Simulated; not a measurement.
# F8Cr4, r2SCAN +U: a self-consistent calculation at fixed positions

Program: an electronic-structure code (development build), plane waves with its own PAW datasets. The cell is a known structure type with other elements put in, at an estimated volume. It was generated, and needn't be a real material.

## Input

Lengths are in Å, energies in eV and positions fractional. Keys for the starting density, mixing and convergence are left out.

```yaml
crystal:
  lattice:
    - [4.795243, 0.0, 0.0]
    - [0.0, 4.795243, 0.0]
    - [0.0, 0.0, 6.45955]
  atoms:
    - { symbol: F, position: [0.305, 0.305, 0.0] }
    - { symbol: F, position: [0.305, 0.305, 0.5] }
    - { symbol: F, position: [0.195, 0.805, 0.25] }
    - { symbol: F, position: [0.195, 0.805, 0.75] }
    - { symbol: F, position: [0.695, 0.695, 0.0] }
    - { symbol: F, position: [0.695, 0.695, 0.5] }
    - { symbol: F, position: [0.805, 0.195, 0.25] }
    - { symbol: F, position: [0.805, 0.195, 0.75] }
    - { symbol: Cr, position: [0.0, 0.0, 0.0], spin: 3.0 }
    - { symbol: Cr, position: [0.0, 0.0, 0.5], spin: 3.0 }
    - { symbol: Cr, position: [0.5, 0.5, 0.25], spin: 3.0 }
    - { symbol: Cr, position: [0.5, 0.5, 0.75], spin: 3.0 }
kpoints:
  mp_grid: { grid: [4, 4, 3], shift: [0.0, 0.0, 0.5] }
magnetization:
  spin_polarized: true
scf:
  occupations: { method: fermi_dirac, width: 0.1022 }
hamiltonian:
  pseudopotentials: { kind: paw }
  xc: r2scan
  hubbard:
    projectors: all-electron-ortho-atomic
    sites: [{ species: Cr, l: d, u: 4.47, j: 0.54 }]
basis:
  ecutwfc: 500
```

## Result

- Free energy: -20013.3471 eV per cell, -1667.7789 eV per atom (its zero depends on the PAW datasets)
- Energy extrapolated to zero smearing: -20013.3471 eV per cell
- Valence electrons: 112
- k-points at the start of the run: 12
- Spin: collinear
- Total spin moment of the cell: about 16.0 μB

Electrons near each atom are the smooth valence density's integral over a sphere (radii in Å: F 0.96, Cr 1.40). The spheres may overlap, only waves up to 11 Å⁻¹ are summed, and the values aren't ionic charges. The spin moments are the program's own, from other spheres that don't overlap.

| Atom | Electrons | Spin moment, μB |
|---|---|---|
| F 1 | 6.80 | 0.04 |
| F 2 | 6.80 | 0.04 |
| F 3 | 6.80 | 0.04 |
| F 4 | 6.80 | 0.04 |
| F 5 | 6.80 | 0.04 |
| F 6 | 6.80 | 0.04 |
| F 7 | 6.80 | 0.04 |
| F 8 | 6.80 | 0.04 |
| Cr 9 | 13.23 | 3.25 |
| Cr 10 | 13.23 | 3.25 |
| Cr 11 | 13.23 | 3.25 |
| Cr 12 | 13.23 | 3.25 |

Long-wave Fourier components of the smooth valence density, as the integral over the cell of the density times exp(-iG·r), in electrons:

| h k l | d, Å | Re | Im |
|---|---|---|---|
| 1 1 0 | 3.391 | 45.2 | 0.00 |
| 1 -1 0 | 3.391 | 45.2 | 0.00 |
| 0 1 2 | 2.679 | 20.7 | 0.00 |
| 0 1 -2 | 2.679 | 20.7 | 0.00 |
| 1 0 2 | 2.679 | 20.7 | 0.00 |
| 1 0 -2 | 2.679 | 20.7 | 0.00 |
| 0 2 0 | 2.398 | 2.81 | 0.00 |
| 2 0 0 | 2.398 | 2.81 | 0.00 |
| 1 1 2 | 2.339 | -32.9 | 0.00 |
| 1 1 -2 | 2.339 | -32.9 | 0.00 |
| 1 -1 2 | 2.339 | 32.9 | 0.00 |
| 1 -1 -2 | 2.339 | 32.9 | 0.00 |
| 1 2 0 | 2.144 | 21.1 | 0.00 |
| 1 -2 0 | 2.144 | -21.1 | 0.00 |

This state isn't known to be the ground state.
